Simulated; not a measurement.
# Si, PBE: a self-consistent calculation at fixed positions

Program: an electronic-structure code (development build), plane waves with its own PAW datasets. The system is an isolated atom, molecule or cluster in a periodic box.

## Input

Lengths are in Å, energies in eV and positions fractional. Keys for the starting density, mixing and convergence are left out.

```yaml
crystal:
  lattice:
    - [10.392077, 0.0, 0.0]
    - [0.0, 10.921484, 0.0]
    - [0.0, 0.0, 10.221944]
  atoms:
    - { symbol: Si, position: [0.212863, 0.633941, 0.563459] }
kpoints:
  mp_grid: { grid: [1, 1, 1], shift: [0.0, 0.0, 0.0] }
magnetization:
  spin_polarized: false
scf:
  occupations: { method: cold, width: 0.0156 }
  lower_state_search: "off"
hamiltonian:
  pseudopotentials: { kind: paw }
  xc: pbe
basis:
  ecutwfc: 420
```

## Result

- Free energy: -630.4113 eV per cell, -630.4113 eV per atom (its zero depends on the PAW datasets)
- Energy extrapolated to zero smearing: -630.4060 eV per cell
- Valence electrons: 4
- k-points at the start of the run: 1
- Spin: not polarised

Electrons near each atom are the smooth valence density's integral over a sphere (radii in Å: Si 1.40). The spheres may overlap, only waves up to 11 Å⁻¹ are summed, and the values aren't ionic charges.

| Atom | Electrons |
|---|---|
| Si 1 | 2.54 |

Long-wave Fourier components of the smooth valence density, as its integral over the cell times exp(-iG·r), in electrons:

| h k l | d, Å | Re | Im |
|---|---|---|---|
| 0 1 0 | 10.921 | -2.38 | 2.66 |
| 1 0 0 | 10.392 | 0.82 | -3.43 |
| 0 0 1 | 10.222 | -3.24 | 1.36 |
| 1 1 0 | 7.529 | 1.80 | 2.59 |
| 1 -1 0 | 7.529 | -2.78 | 1.50 |
| 0 1 1 | 7.463 | 1.02 | -2.97 |
| 0 1 -1 | 7.463 | 2.84 | -1.35 |
| 1 0 1 | 7.287 | 0.51 | 3.07 |
| 1 0 -1 | 7.287 | -1.84 | 2.51 |
| 1 1 1 | 6.062 | -2.36 | -1.49 |
| 1 1 -1 | 6.062 | -0.58 | -2.73 |
| 1 -1 1 | 6.062 | 1.74 | -2.18 |
| 1 -1 -1 | 6.062 | 2.78 | -0.27 |
| 0 2 0 | 5.461 | -0.29 | -2.55 |

This state isn't known to be the ground state.
